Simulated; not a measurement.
# Co6O8, a composed functional: a self-consistent calculation at fixed positions

Program: an electronic-structure code (development build), plane waves with its own PAW datasets. The cell is a known structure type with other elements put in, then strained and with its atoms displaced. It was generated, and needn't be a real material.

## Input

Lengths are in Å, energies in eV and positions fractional. Keys for the starting density, mixing and convergence are left out.

```yaml
crystal:
  lattice:
    - [-0.159939, 6.007161, 2.03745]
    - [-0.095726, 0.015699, 4.028157]
    - [5.064183, -0.100016, -2.131275]
  atoms:
    - { symbol: Co, position: [0.178145, 0.193624, 0.514304] }
    - { symbol: Co, position: [0.849874, 0.792948, 0.487583] }
    - { symbol: Co, position: [0.667924, 0.944828, 0.978909] }
    - { symbol: Co, position: [0.317433, 0.548334, 0.990094] }
    - { symbol: O, position: [0.015842, 0.865589, 0.16666] }
    - { symbol: O, position: [0.023313, 0.64121, 0.838957] }
    - { symbol: O, position: [0.524464, 0.965667, 0.340625] }
    - { symbol: O, position: [0.498522, 0.143441, 0.704457] }
    - { symbol: O, position: [0.833658, 0.403782, 0.699835] }
    - { symbol: O, position: [0.151838, 0.598433, 0.316717] }
    - { symbol: O, position: [0.345038, 0.952534, 0.832659] }
    - { symbol: O, position: [0.645796, 0.507693, 0.174225] }
    - { symbol: Co, position: [0.019717, 0.239291, 0.026696] }
    - { symbol: Co, position: [0.460797, 0.550299, 0.452448] }
kpoints:
  mp_grid: { grid: [3, 5, 4], shift: [0.5, 0.5, 0.0] }
magnetization:
  spin_polarized: false
scf:
  occupations: { method: fermi_dirac }
  lower_state_search: "off"
hamiltonian:
  pseudopotentials: { kind: paw }
  xc: { exchange: r2scan, correlation: pbesol }
basis:
  ecutwfc: 500
```

## Result

- Free energy: -35341.5616 eV per cell, -2524.3973 eV per atom (its zero depends on the PAW datasets)
- Energy extrapolated to zero smearing: -35341.2924 eV per cell
- Valence electrons: 150
- k-points at the start of the run: 31
- Spin: not polarised

Electrons near each atom are the smooth valence density's integral over a sphere (radii in Å: Co 1.39, O 0.95). The spheres may overlap, only waves up to 11 Å⁻¹ are summed, and the values aren't ionic charges.

| Atom | Electrons |
|---|---|
| Co 1 | 16.71 |
| Co 2 | 16.54 |
| Co 3 | 16.73 |
| Co 4 | 17.26 |
| O 5 | 5.80 |
| O 6 | 5.76 |
| O 7 | 5.65 |
| O 8 | 5.68 |
| O 9 | 5.60 |
| O 10 | 5.80 |
| O 11 | 5.66 |
| O 12 | 5.69 |
| Co 13 | 16.86 |
| Co 14 | 16.87 |

Long-wave Fourier components of the smooth valence density, as its integral over the cell times exp(-iG·r), in electrons:

| h k l | d, Å | Re | Im |
|---|---|---|---|
| 1 0 0 | 5.996 | 1.57 | -8.20 |
| 0 0 1 | 5.010 | 2.74 | -3.12 |
| 1 0 -1 | 3.916 | 4.00 | 1.63 |
| 1 0 1 | 3.777 | 4.12 | 0.73 |
| 1 1 -1 | 3.641 | 5.07 | 16.0 |
| 0 1 -1 | 3.599 | -4.52 | -10.7 |
| 0 1 0 | 3.522 | -4.06 | 5.60 |
| 1 1 0 | 3.507 | -11.2 | 7.38 |
| 2 0 0 | 2.998 | 7.22 | -0.19 |
| 2 1 -1 | 2.781 | 24.4 | -23.9 |
| 1 -1 1 | 2.726 | -19.0 | 13.9 |
| 1 -1 0 | 2.716 | 19.7 | 24.8 |
| 2 1 0 | 2.696 | -20.5 | -22.8 |
| 2 0 -1 | 2.615 | 9.50 | -3.92 |

This state isn't known to be the ground state.
